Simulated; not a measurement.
# B3N6NaSr4, a composed functional: a self-consistent calculation at fixed positions

Program: an electronic-structure code (development build), plane waves with its own PAW datasets. The cell is strained, with displaced atoms. It was generated, and needn't be a real material.

## Input

Lengths are in Å, energies in eV and positions fractional. Keys for the starting density, mixing and convergence are left out.

```yaml
crystal:
  lattice:
    - [-3.987096, 3.759558, 3.966939]
    - [3.903658, -3.580114, 3.704058]
    - [3.927154, 3.520173, -3.787496]
  atoms:
    - { symbol: B, position: [0.991877, 0.496288, 0.49871] }
    - { symbol: B, position: [0.497836, 0.996481, 0.492803] }
    - { symbol: B, position: [0.499939, 0.498699, 0.997164] }
    - { symbol: "N", position: [0.003037, 0.33551, 0.337168] }
    - { symbol: "N", position: [0.332151, 0.010252, 0.328983] }
    - { symbol: "N", position: [0.003725, 0.680378, 0.676922] }
    - { symbol: "N", position: [0.677278, 0.997639, 0.679611] }
    - { symbol: "N", position: [0.338932, 0.33693, 0.012039] }
    - { symbol: "N", position: [0.677732, 0.67167, 0.000347] }
    - { symbol: Na, position: [0.997364, 0.992584, 0.00724] }
    - { symbol: Sr, position: [0.514729, 0.519436, 0.518888] }
    - { symbol: Sr, position: [0.502791, 0.996685, 0.010225] }
    - { symbol: Sr, position: [0.008423, 0.004052, 0.510727] }
    - { symbol: Sr, position: [0.998422, 0.496061, 0.994818] }
kpoints:
  mp_grid: { grid: [4, 4, 4], shift: [0.5, 0.0, 0.0] }
magnetization:
  spin_polarized: false
scf:
  occupations: { method: gaussian, width: 0.0364 }
  lower_state_search: "off"
hamiltonian:
  pseudopotentials: { kind: paw }
  xc: { exchange: { rpw86: 0.75, b88: 0.25 }, correlation: lyp }
basis:
  ecutwfc: 420
```

## Result

- Free energy: -18613.8603 eV per cell, -1329.5615 eV per atom (its zero depends on the PAW datasets)
- Energy extrapolated to zero smearing: -18613.8603 eV per cell
- Valence electrons: 88
- k-points at the start of the run: 32
- Spin: not polarised

Electrons near each atom are the smooth valence density's integral over a sphere (radii in Å: B 1.15, N 1.02, Na 1.40, Sr 1.40). The spheres may overlap, only waves up to 11 Å⁻¹ are summed, and the values aren't ionic charges.

| Atom | Electrons |
|---|---|
| B 1 | 4.44 |
| B 2 | 4.85 |
| B 3 | 4.63 |
| N 4 | 5.14 |
| N 5 | 5.22 |
| N 6 | 5.09 |
| N 7 | 5.13 |
| N 8 | 5.15 |
| N 9 | 5.13 |
| Na 10 | 8.50 |
| Sr 11 | 8.07 |
| Sr 12 | 8.05 |
| Sr 13 | 8.06 |
| Sr 14 | 8.06 |

Long-wave Fourier components of the smooth valence density, as its integral over the cell times exp(-iG·r), in electrons:

| h k l | d, Å | Re | Im |
|---|---|---|---|
| 1 0 -1 | 5.535 | 6.42 | -0.14 |
| 0 1 0 | 5.420 | 6.18 | 1.16 |
| 1 0 0 | 5.406 | 6.26 | 0.90 |
| 1 -1 0 | 5.369 | 6.74 | -0.24 |
| 0 0 1 | 5.289 | 6.44 | 0.66 |
| 0 1 -1 | 5.154 | 6.85 | 1.05 |
| 1 -1 -1 | 3.914 | 0.98 | -1.04 |
| 1 1 -1 | 3.832 | 0.92 | 0.82 |
| 1 -1 1 | 3.636 | 0.66 | 0.62 |
| 2 -1 -1 | 3.210 | -5.56 | 0.90 |
| 2 0 -1 | 3.195 | -6.25 | 1.40 |
| 1 1 0 | 3.134 | -5.84 | -0.57 |
| 0 1 1 | 3.132 | -6.40 | -0.46 |
| 1 0 -2 | 3.122 | -4.96 | -0.61 |

This state isn't known to be the ground state.
